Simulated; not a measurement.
# Ca3Cd2As4, LDA: a self-consistent calculation at fixed positions

Program: an electronic-structure code (development build), plane waves with its own PAW datasets. The cell is a crystal's, with a point defect. It was generated, and needn't be a real material.

## Input

Lengths are in Å, energies in eV and positions fractional. Keys for the starting density, mixing and convergence are left out.

```yaml
crystal:
  lattice:
    - [4.406291, 0.005738, 0.01255]
    - [2.192174, -8.442269, -0.012432]
    - [-0.020765, -0.016188, -7.281658]
  atoms:
    - { symbol: Ca, position: [0.268564, 0.407342, 0.43188] }
    - { symbol: Ca, position: [0.444732, 0.045585, 0.763481] }
    - { symbol: Ca, position: [0.545773, 0.942093, 0.275779] }
    - { symbol: Cd, position: [0.087308, 0.814331, 0.622979] }
    - { symbol: Cd, position: [0.901802, 0.197986, 0.096429] }
    - { symbol: As, position: [0.057962, 0.867911, 0.969295] }
    - { symbol: As, position: [0.905351, 0.142773, 0.49128] }
    - { symbol: As, position: [0.29791, 0.366543, 0.008832] }
    - { symbol: As, position: [0.670347, 0.636071, 0.497105] }
kpoints:
  mp_grid: { grid: [4, 2, 3], shift: [0.5, 0.5, 0.0] }
magnetization:
  spin_polarized: false
scf:
  occupations: { method: fermi_dirac, width: 0.097 }
  lower_state_search: "off"
hamiltonian:
  pseudopotentials: { kind: paw }
  xc: lda
basis:
  ecutwfc: 420
```

## Result

- Free energy: -40652.5271 eV per cell, -4516.9475 eV per atom (its zero depends on the PAW datasets)
- Energy extrapolated to zero smearing: -40652.4223 eV per cell
- Valence electrons: 130
- k-points at the start of the run: 12
- Spin: not polarised

Electrons near each atom are the smooth valence density's integral over a sphere (radii in Å: Ca 1.40, Cd 1.40, As 1.40). The spheres may overlap, only waves up to 11 Å⁻¹ are summed, and the values aren't ionic charges.

| Atom | Electrons |
|---|---|
| Ca 1 | 8.38 |
| Ca 2 | 8.46 |
| Ca 3 | 8.39 |
| Cd 4 | 18.80 |
| Cd 5 | 18.77 |
| As 6 | 13.94 |
| As 7 | 13.99 |
| As 8 | 13.83 |
| As 9 | 13.92 |

Long-wave Fourier components of the smooth valence density, as its integral over the cell times exp(-iG·r), in electrons:

| h k l | d, Å | Re | Im |
|---|---|---|---|
| 0 1 0 | 8.445 | 22.6 | -5.27 |
| 0 0 1 | 7.282 | -6.84 | -0.25 |
| 0 1 1 | 5.527 | -14.7 | -15.1 |
| 0 1 -1 | 5.503 | 25.7 | -28.2 |
| 1 0 0 | 4.266 | 24.6 | -4.82 |
| 1 1 0 | 4.261 | 20.9 | 5.96 |
| 0 2 0 | 4.223 | -16.6 | 9.30 |
| 1 0 -1 | 3.692 | -7.37 | -17.1 |
| 1 1 -1 | 3.685 | 11.2 | 5.40 |
| 1 1 1 | 3.671 | -7.95 | 14.4 |
| 1 0 1 | 3.670 | 17.6 | -8.70 |
| 0 2 1 | 3.660 | -8.15 | 22.0 |
| 0 2 -1 | 3.646 | 1.93 | 23.5 |
| 0 0 2 | 3.641 | 41.6 | -16.4 |

This state isn't known to be the ground state.
